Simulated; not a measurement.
# Sb4Te8Ni8, a composed functional: a self-consistent calculation at fixed positions

Program: an electronic-structure code (development build), plane waves with its own PAW datasets. The cell is a crystal's, with a point defect. It was generated, and needn't be a real material.

## Input

Lengths are in Å, energies in eV and positions fractional. Keys for the starting density, mixing and convergence are left out.

```yaml
crystal:
  lattice:
    - [5.903296, 3.416358, 0.015048]
    - [-1.968362, 3.417392, -0.002784]
    - [0.035714, 0.007743, 15.756473]
  atoms:
    - { symbol: Sb, position: [0.181052, 0.514027, 0.245773] }
    - { symbol: Sb, position: [0.640588, 0.037882, 0.249439] }
    - { symbol: Sb, position: [0.316227, 0.958365, 0.757794] }
    - { symbol: Sb, position: [0.843422, 0.526545, 0.743612] }
    - { symbol: Te, position: [0.178981, 0.504117, 0.586878] }
    - { symbol: Te, position: [0.660993, 0.975214, 0.582366] }
    - { symbol: Te, position: [0.342175, 0.959844, 0.079348] }
    - { symbol: Te, position: [0.83309, 0.469804, 0.084052] }
    - { symbol: Te, position: [0.168255, 0.446114, 0.910213] }
    - { symbol: Te, position: [0.662045, 0.969033, 0.922957] }
    - { symbol: Te, position: [0.340328, 0.986531, 0.40714] }
    - { symbol: Ni, position: [0.864268, 0.495996, 0.409534] }
    - { symbol: Ni, position: [0.003358, 0.00234, 0.159572] }
    - { symbol: Ni, position: [0.474587, 0.506797, 0.169417] }
    - { symbol: Ni, position: [0.001656, 0.032983, 0.671152] }
    - { symbol: Te, position: [0.505686, 0.50521, 0.662466] }
    - { symbol: Ni, position: [0.022785, 0.979542, 0.329467] }
    - { symbol: Ni, position: [0.493671, 0.504978, 0.331689] }
    - { symbol: Ni, position: [0.003773, 0.036476, 0.825824] }
    - { symbol: Ni, position: [0.505596, 0.493398, 0.846059] }
kpoints:
  mp_grid: { grid: [3, 5, 2], shift: [0.0, 0.5, 0.5] }
magnetization:
  spin_polarized: false
scf:
  occupations: { method: fermi_dirac }
  lower_state_search: "off"
hamiltonian:
  pseudopotentials: { kind: paw }
  xc: { exchange: r2scan, correlation: pbe }
basis:
  ecutwfc: 500
```

## Result

- Free energy: -128702.0025 eV per cell, -6435.1001 eV per atom (its zero depends on the PAW datasets)
- Energy extrapolated to zero smearing: -128701.8026 eV per cell
- Valence electrons: 332
- k-points at the start of the run: 15
- Spin: not polarised

Electrons near each atom are the smooth valence density's integral over a sphere (radii in Å: Sb 1.40, Te 1.40, Ni 1.38). The spheres may overlap, only waves up to 11 Å⁻¹ are summed, and the values aren't ionic charges.

| Atom | Electrons |
|---|---|
| Sb 1 | 13.28 |
| Sb 2 | 13.13 |
| Sb 3 | 13.35 |
| Sb 4 | 13.34 |
| Te 5 | 14.25 |
| Te 6 | 14.34 |
| Te 7 | 14.11 |
| Te 8 | 14.09 |
| Te 9 | 14.14 |
| Te 10 | 14.08 |
| Te 11 | 14.17 |
| Ni 12 | 17.03 |
| Ni 13 | 17.69 |
| Ni 14 | 18.01 |
| Ni 15 | 17.91 |
| Te 16 | 14.63 |
| Ni 17 | 17.65 |
| Ni 18 | 17.91 |
| Ni 19 | 17.99 |
| Ni 20 | 17.79 |

Long-wave Fourier components of the smooth valence density, as its integral over the cell times exp(-iG·r), in electrons:

| h k l | d, Å | Re | Im |
|---|---|---|---|
| 0 0 1 | 15.756 | 2.47 | -4.39 |
| 0 0 2 | 7.878 | -64.3 | 5.03 |
| 1 0 0 | 6.821 | 3.11 | -8.31 |
| 1 0 1 | 6.269 | -8.82 | 6.02 |
| 1 0 -1 | 6.249 | -1.05 | -8.48 |
| 0 0 3 | 5.252 | 1.86 | -1.29 |
| 1 0 2 | 5.168 | -4.30 | 5.53 |
| 1 0 -2 | 5.145 | -6.80 | 9.78 |
| 1 0 3 | 4.170 | 6.58 | -15.3 |
| 1 0 -3 | 4.152 | -0.56 | 23.0 |
| 0 1 0 | 3.944 | -1.04 | 0.73 |
| 0 0 4 | 3.939 | -67.9 | -2.72 |
| 0 1 -1 | 3.827 | -0.29 | -10.5 |
| 0 1 1 | 3.824 | 5.77 | 1.79 |

This state isn't known to be the ground state.
